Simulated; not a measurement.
# LiPtGa2B, r2SCAN with spin-orbit coupling: a self-consistent calculation at fixed positions

Program: an electronic-structure code (development build), plane waves with its own PAW datasets. The cell is a crystal's, with a point defect. It was generated, and needn't be a real material.

## Input

Lengths are in Å, energies in eV and positions fractional. Keys for the starting density, mixing and convergence are left out.

```yaml
crystal:
  lattice:
    - [-0.070506, 3.002408, 3.104376]
    - [3.029284, -0.055793, 3.089663]
    - [3.081916, 3.040327, -0.108425]
  atoms:
    - { symbol: Li, position: [0.001775, 0.972064, 0.01621] }
    - { symbol: Pt, position: [0.459681, 0.528799, 0.556534] }
    - { symbol: Ga, position: [0.224283, 0.276603, 0.22629] }
    - { symbol: Ga, position: [0.717629, 0.688443, 0.807036] }
    - { symbol: B, position: [0.899446, 0.129615, 0.611233] }
kpoints:
  mp_grid: { grid: [5, 5, 5], shift: [0.0, 0.5, 0.0] }
magnetization:
  noncollinear: true
  spin_orbit: true
scf:
  occupations: { method: gaussian, width: 0.1312 }
hamiltonian:
  pseudopotentials: { kind: paw_fr }
  xc: r2scan
basis:
  ecutwfc: 500
```

## Result

- Free energy: -20446.1954 eV per cell, -4089.2391 eV per atom (its zero depends on the PAW datasets)
- Energy extrapolated to zero smearing: -20446.1910 eV per cell
- Valence electrons: 50
- k-points at the start of the run: 63
- Spin: spinor wavefunctions, with every site's spin moment under 0.01 μB

Electrons near each atom are the smooth valence density's integral over a sphere (radii in Å: Li 1.40, Pt 1.40, Ga 1.40, B 1.15). The spheres may overlap, only waves up to 11 Å⁻¹ are summed, and the values aren't ionic charges.

| Atom | Electrons |
|---|---|
| Li 1 | 3.57 |
| Pt 2 | 17.54 |
| Ga 3 | 12.81 |
| Ga 4 | 12.50 |
| B 5 | 3.80 |

Long-wave Fourier components of the smooth valence density, as its integral over the cell times exp(-iG·r), in electrons:

| h k l | d, Å | Re | Im |
|---|---|---|---|
| 0 0 1 | 3.650 | -6.27 | 4.93 |
| 1 0 0 | 3.592 | -8.98 | -2.19 |
| 0 1 0 | 3.571 | -14.4 | 0.69 |
| 1 1 1 | 3.486 | -10.1 | 5.14 |
| 1 1 0 | 3.148 | -2.32 | -4.36 |
| 0 1 1 | 3.089 | -7.06 | -4.02 |
| 1 0 1 | 3.048 | -6.47 | -2.64 |
| 1 0 -1 | 2.250 | 21.6 | 7.87 |
| 0 1 -1 | 2.224 | 20.8 | 4.70 |
| 1 -1 0 | 2.177 | 22.7 | 4.62 |
| 1 2 1 | 2.163 | 21.4 | 1.98 |
| 1 1 2 | 2.162 | 21.5 | -3.88 |
| 2 1 1 | 2.157 | 21.7 | 5.29 |
| 1 1 -1 | 1.926 | -10.7 | -4.81 |

This state isn't known to be the ground state.
